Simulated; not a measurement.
# Ba2MgVO6, LDA +U: a self-consistent calculation at fixed positions

Program: an electronic-structure code (development build), plane waves with its own PAW datasets. The cell is a known structure type with other elements put in, then strained and with its atoms displaced. It was generated, and needn't be a real material.

## Input

Lengths are in Å, energies in eV and positions fractional. Keys for the starting density, mixing and convergence are left out.

```yaml
crystal:
  lattice:
    - [-0.099634, 4.121014, 4.071309]
    - [4.039031, -0.076352, 4.048027]
    - [4.057999, 4.1167, -0.09532]
  atoms:
    - { symbol: Ba, position: [0.275773, 0.269469, 0.20884] }
    - { symbol: Ba, position: [0.745593, 0.725993, 0.754235] }
    - { symbol: Mg, position: [0.003886, 0.948468, 0.984174] }
    - { symbol: V, position: [0.497313, 0.486574, 0.50289], spin: 2.0 }
    - { symbol: O, position: [0.734158, 0.270776, 0.213844] }
    - { symbol: O, position: [0.28021, 0.721112, 0.236703] }
    - { symbol: O, position: [0.263569, 0.74803, 0.743899] }
    - { symbol: O, position: [0.746647, 0.222483, 0.761175] }
    - { symbol: O, position: [0.214892, 0.302563, 0.754104] }
    - { symbol: O, position: [0.71319, 0.730643, 0.280374] }
kpoints:
  mp_grid: { grid: [4, 4, 4], shift: [0.5, 0.5, 0.5] }
magnetization:
  spin_polarized: true
scf:
  occupations: { method: cold, width: 0.2514 }
hamiltonian:
  pseudopotentials: { kind: paw }
  xc: lda
  hubbard:
    projectors: all-electron-ortho-atomic
    sites: [{ species: V, l: d, u_eff: 3.95 }, { species: O, l: p, u_eff: 0.0 }]
    v: [{ species: [V, O], l: [d, p], v: 1.22, r_cut: 2.268 }]
basis:
  ecutwfc: 420
```

## Result

- Free energy: -19659.7319 eV per cell, -1965.9732 eV per atom (its zero depends on the PAW datasets)
- Energy extrapolated to zero smearing: -19659.7659 eV per cell
- Valence electrons: 79
- k-points at the start of the run: 32
- Spin: collinear
- Total spin moment of the cell: about -1.3 μB

Electrons near each atom are the smooth valence density's integral over a sphere (radii in Å: Ba 1.40, Mg 1.40, V 1.40, O 0.95). The spheres may overlap, only waves up to 11 Å⁻¹ are summed, and the values aren't ionic charges. The spin moments are the program's own, from other spheres that don't overlap.

| Atom | Electrons | Spin moment, μB |
|---|---|---|
| Ba 1 | 7.40 | -0.01 |
| Ba 2 | 7.39 | -0.01 |
| Mg 3 | 9.78 | 0.00 |
| V 4 | 12.74 | 0.14 |
| O 5 | 5.51 | -0.34 |
| O 6 | 5.55 | -0.26 |
| O 7 | 5.62 | -0.17 |
| O 8 | 5.56 | -0.20 |
| O 9 | 5.55 | -0.18 |
| O 10 | 5.60 | -0.14 |

Long-wave Fourier components of the smooth valence density, as its integral over the cell times exp(-iG·r), in electrons:

| h k l | d, Å | Re | Im |
|---|---|---|---|
| 1 0 0 | 4.807 | -5.43 | -0.25 |
| 0 0 1 | 4.800 | 0.67 | 1.53 |
| 0 1 0 | 4.769 | -7.35 | 2.07 |
| 1 1 1 | 4.653 | -2.13 | 2.56 |
| 1 0 1 | 4.156 | 16.9 | 3.55 |
| 1 1 0 | 4.106 | 17.5 | 3.08 |
| 0 1 1 | 4.096 | 16.1 | 1.48 |
| 0 1 -1 | 2.947 | 12.6 | -1.49 |
| 1 -1 0 | 2.947 | 12.1 | 1.04 |
| 1 0 -1 | 2.943 | 12.8 | -4.36 |
| 2 1 1 | 2.895 | 12.1 | 1.90 |
| 1 1 2 | 2.889 | 11.9 | 1.46 |
| 1 2 1 | 2.858 | 10.6 | 9.33 |
| 1 -1 1 | 2.519 | -3.83 | -2.02 |

This state isn't known to be the ground state.
